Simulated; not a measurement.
# Cs2Cu4Br6, PBEsol: a self-consistent calculation at fixed positions

Program: an electronic-structure code (development build), plane waves with its own PAW datasets. The cell is a slab in vacuum. It was generated, and needn't be a real material.

## Input

Lengths are in Å, energies in eV and positions fractional. Keys for the starting density, mixing and convergence are left out.

```yaml
crystal:
  lattice:
    - [5.566786, 0.0, 0.0]
    - [-0.044127, 7.687322, 0.0]
    - [0.0, 0.0, 22.10602349]
  atoms:
    - { symbol: Cs, position: [0.749084, 0.663872, 0.3588436] }
    - { symbol: Cs, position: [0.255924, 0.223449, 0.47826738] }
    - { symbol: Cu, position: [0.008827, 0.714926, 0.53286544] }
    - { symbol: Cu, position: [0.490604, 0.9498, 0.63721866] }
    - { symbol: Cu, position: [0.002094, 0.950904, 0.63845863] }
    - { symbol: Cu, position: [0.497789, 0.71396, 0.53341038] }
    - { symbol: Br, position: [0.747898, 0.977878, 0.54665985] }
    - { symbol: Br, position: [0.248595, 0.684196, 0.62393148] }
    - { symbol: Br, position: [0.746818, 0.463735, 0.52895156] }
    - { symbol: Br, position: [0.253677, 0.197227, 0.6411564] }
    - { symbol: Br, position: [0.243551, 0.754706, 0.44975724] }
    - { symbol: Br, position: [0.744949, 0.126473, 0.38549109] }
kpoints:
  mp_grid: { grid: [3, 3, 1], shift: [0.0, 0.5, 0.0] }
magnetization:
  spin_polarized: false
scf:
  occupations: { method: fermi_dirac }
hamiltonian:
  pseudopotentials: { kind: paw }
  xc: pbesol
basis:
  ecutwfc: 420
efield:
  axis: 3
  dipole_correction: true
```

## Result

- Free energy: -53952.6337 eV per cell, -4496.0528 eV per atom (its zero depends on the PAW datasets)
- Energy extrapolated to zero smearing: -53952.6329 eV per cell
- Valence electrons: 136
- k-points at the start of the run: 5
- Spin: not polarised

Electrons near each atom are the smooth valence density's integral over a sphere (radii in Å: Cs 1.40, Cu 1.40, Br 1.40). The spheres may overlap, only waves up to 11 Å⁻¹ are summed, and the values aren't ionic charges.

| Atom | Electrons |
|---|---|
| Cs 1 | 6.67 |
| Cs 2 | 6.70 |
| Cu 3 | 18.71 |
| Cu 4 | 18.48 |
| Cu 5 | 18.42 |
| Cu 6 | 18.68 |
| Br 7 | 6.18 |
| Br 8 | 6.19 |
| Br 9 | 6.14 |
| Br 10 | 6.13 |
| Br 11 | 6.22 |
| Br 12 | 6.05 |

Long-wave Fourier components of the smooth valence density, as its integral over the cell times exp(-iG·r), in electrons:

| h k l | d, Å | Re | Im |
|---|---|---|---|
| 0 0 1 | 22.106 | -110 | 35.4 |
| 0 0 2 | 11.053 | 50.9 | -49.9 |
| 0 1 0 | 7.687 | 28.2 | 46.0 |
| 0 0 3 | 7.369 | 1.74 | 38.2 |
| 0 1 1 | 7.261 | -28.5 | -16.0 |
| 0 1 -1 | 7.261 | -3.70 | -64.9 |
| 0 1 2 | 6.311 | 10.4 | -2.27 |
| 0 1 -2 | 6.311 | -32.7 | 56.6 |
| 1 0 0 | 5.567 | -0.49 | -2.27 |
| 0 0 4 | 5.527 | -18.0 | -13.8 |
| 1 0 1 | 5.398 | 13.0 | 1.94 |
| 1 0 -1 | 5.398 | -12.0 | 1.85 |
| 0 1 3 | 5.319 | 8.84 | -3.25 |
| 0 1 -3 | 5.319 | 59.0 | -25.0 |

This state isn't known to be the ground state.
